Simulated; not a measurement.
# Nd2Au2, PBE: a self-consistent calculation at fixed positions

Program: an electronic-structure code (development build), plane waves with its own PAW datasets. The cell is strained, with displaced atoms. It was generated, and needn't be a real material.

## Input

Lengths are in Å, energies in eV and positions fractional. Keys for the starting density, mixing and convergence are left out.

```yaml
crystal:
  lattice:
    - [3.760616, 0.119753, -3.760503]
    - [0.056997, 3.66526, -0.062756]
    - [3.631645, -0.005759, 3.631532]
  atoms:
    - { symbol: Nd, position: [0.98455, 0.496107, 0.47725] }
    - { symbol: Nd, position: [0.510501, 0.466774, 0.008955] }
    - { symbol: Au, position: [0.973016, 0.013413, 0.992418] }
    - { symbol: Au, position: [0.538895, 0.987141, 0.571883] }
kpoints:
  mp_grid: { grid: [4, 5, 4], shift: [0.0, 0.0, 0.0] }
magnetization:
  spin_polarized: true
scf:
  occupations: { method: gaussian, width: 0.0752 }
hamiltonian:
  pseudopotentials: { kind: paw }
  xc: pbe
basis:
  ecutwfc: 420
```

## Result

- Free energy: -40963.2965 eV per cell, -10240.8241 eV per atom (its zero depends on the PAW datasets)
- Energy extrapolated to zero smearing: -40963.2813 eV per cell
- Valence electrons: 66
- k-points at the start of the run: 42
- Spin: collinear
- Total spin moment of the cell: about 7.3 μB

Electrons near each atom are the smooth valence density's integral over a sphere (radii in Å: Nd 1.40, Au 1.40). The spheres may overlap, only waves up to 11 Å⁻¹ are summed, and the values aren't ionic charges. The spin moments are the program's own, from other spheres that don't overlap.

| Atom | Electrons | Spin moment, μB |
|---|---|---|
| Nd 1 | 11.59 | 3.36 |
| Nd 2 | 11.61 | 3.32 |
| Au 3 | 17.90 | 0.01 |
| Au 4 | 17.92 | 0.01 |

Long-wave Fourier components of the smooth valence density, as its integral over the cell times exp(-iG·r), in electrons:

| h k l | d, Å | Re | Im |
|---|---|---|---|
| 1 0 0 | 5.314 | 0.23 | 8.40 |
| 0 0 1 | 5.136 | 1.69 | 5.68 |
| 1 0 1 | 3.693 | 7.79 | -6.83 |
| 1 0 -1 | 3.693 | 10.6 | 4.99 |
| 0 1 0 | 3.662 | 11.1 | -1.96 |
| 1 1 0 | 3.082 | 0.10 | 3.09 |
| 0 1 -1 | 2.985 | 1.70 | -9.92 |
| 0 1 1 | 2.979 | 0.76 | 3.82 |
| 1 -1 0 | 2.953 | 0.00 | 4.35 |
| 2 0 0 | 2.657 | 29.9 | -1.07 |
| 1 1 -1 | 2.645 | 31.2 | 4.31 |
| 1 1 1 | 2.640 | 29.5 | -2.68 |
| 0 0 2 | 2.568 | 26.5 | -6.02 |
| 1 -1 1 | 2.562 | 26.7 | -4.61 |

This state isn't known to be the ground state. An open f shell has many self-consistent states, and a run often ends in a higher one.
